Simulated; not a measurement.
# S4Nb2Na2, r2SCAN: a self-consistent calculation at fixed positions

Program: an electronic-structure code (development build), plane waves with its own PAW datasets. The cell is disordered. It was generated, and needn't be a real material.

## Input

Lengths are in Å, energies in eV and positions fractional. Keys for the starting density, mixing and convergence are left out.

```yaml
crystal:
  lattice:
    - [5.919427, -0.001936, -0.693046]
    - [-0.248218, 4.961273, -0.228954]
    - [0.117755, -0.082767, 5.489286]
  atoms:
    - { symbol: S, position: [0.232326, 0.328877, 0.915649] }
    - { symbol: S, position: [0.570419, 0.323127, 0.21202] }
    - { symbol: S, position: [0.595978, 0.704608, 0.48377] }
    - { symbol: S, position: [0.084875, 0.220893, 0.27867] }
    - { symbol: Nb, position: [0.13588, 0.696312, 0.551128] }
    - { symbol: Nb, position: [0.342236, 0.845884, 0.080798] }
    - { symbol: Na, position: [0.830483, 0.168064, 0.660612] }
    - { symbol: Na, position: [0.828507, 0.69094, 0.001145] }
kpoints:
  mp_grid: { grid: [3, 4, 4], shift: [0.0, 0.5, 0.0] }
magnetization:
  spin_polarized: false
scf:
  occupations: { method: fermi_dirac, width: 0.0105 }
  lower_state_search: "off"
hamiltonian:
  pseudopotentials: { kind: paw }
  xc: r2scan
basis:
  ecutwfc: 500
```

## Result

- Free energy: -15726.8201 eV per cell, -1965.8525 eV per atom (its zero depends on the PAW datasets)
- Energy extrapolated to zero smearing: -15726.8188 eV per cell
- Valence electrons: 68
- k-points at the start of the run: 24
- Spin: not polarised

Electrons near each atom are the smooth valence density's integral over a sphere (radii in Å: S 1.32, Nb 1.40, Na 1.40). The spheres may overlap, only waves up to 11 Å⁻¹ are summed, and the values aren't ionic charges.

| Atom | Electrons |
|---|---|
| S 1 | 5.36 |
| S 2 | 5.31 |
| S 3 | 5.30 |
| S 4 | 5.32 |
| Nb 5 | 11.01 |
| Nb 6 | 11.11 |
| Na 7 | 8.39 |
| Na 8 | 8.36 |

Long-wave Fourier components of the smooth valence density, as the integral over the cell of the density times exp(-iG·r), in electrons:

| h k l | d, Å | Re | Im |
|---|---|---|---|
| 1 0 0 | 5.925 | 5.25 | -5.37 |
| 0 0 1 | 5.454 | 2.55 | -2.37 |
| 0 1 0 | 4.957 | -1.10 | 9.95 |
| 1 0 -1 | 4.224 | -1.04 | -9.78 |
| 1 -1 0 | 3.901 | -7.36 | 0.85 |
| 1 0 1 | 3.830 | -10.5 | 6.01 |
| 0 1 -1 | 3.796 | -0.29 | 2.52 |
| 1 1 0 | 3.710 | 4.61 | -2.58 |
| 0 1 1 | 3.552 | 2.76 | 2.81 |
| 1 1 -1 | 3.240 | -4.94 | -9.45 |
| 1 -1 -1 | 3.191 | 11.2 | -5.09 |
| 1 -1 1 | 3.155 | 0.23 | -10.0 |
| 2 0 0 | 2.963 | -9.53 | 3.34 |
| 1 1 1 | 2.920 | -17.6 | -2.70 |

This state isn't known to be the ground state.
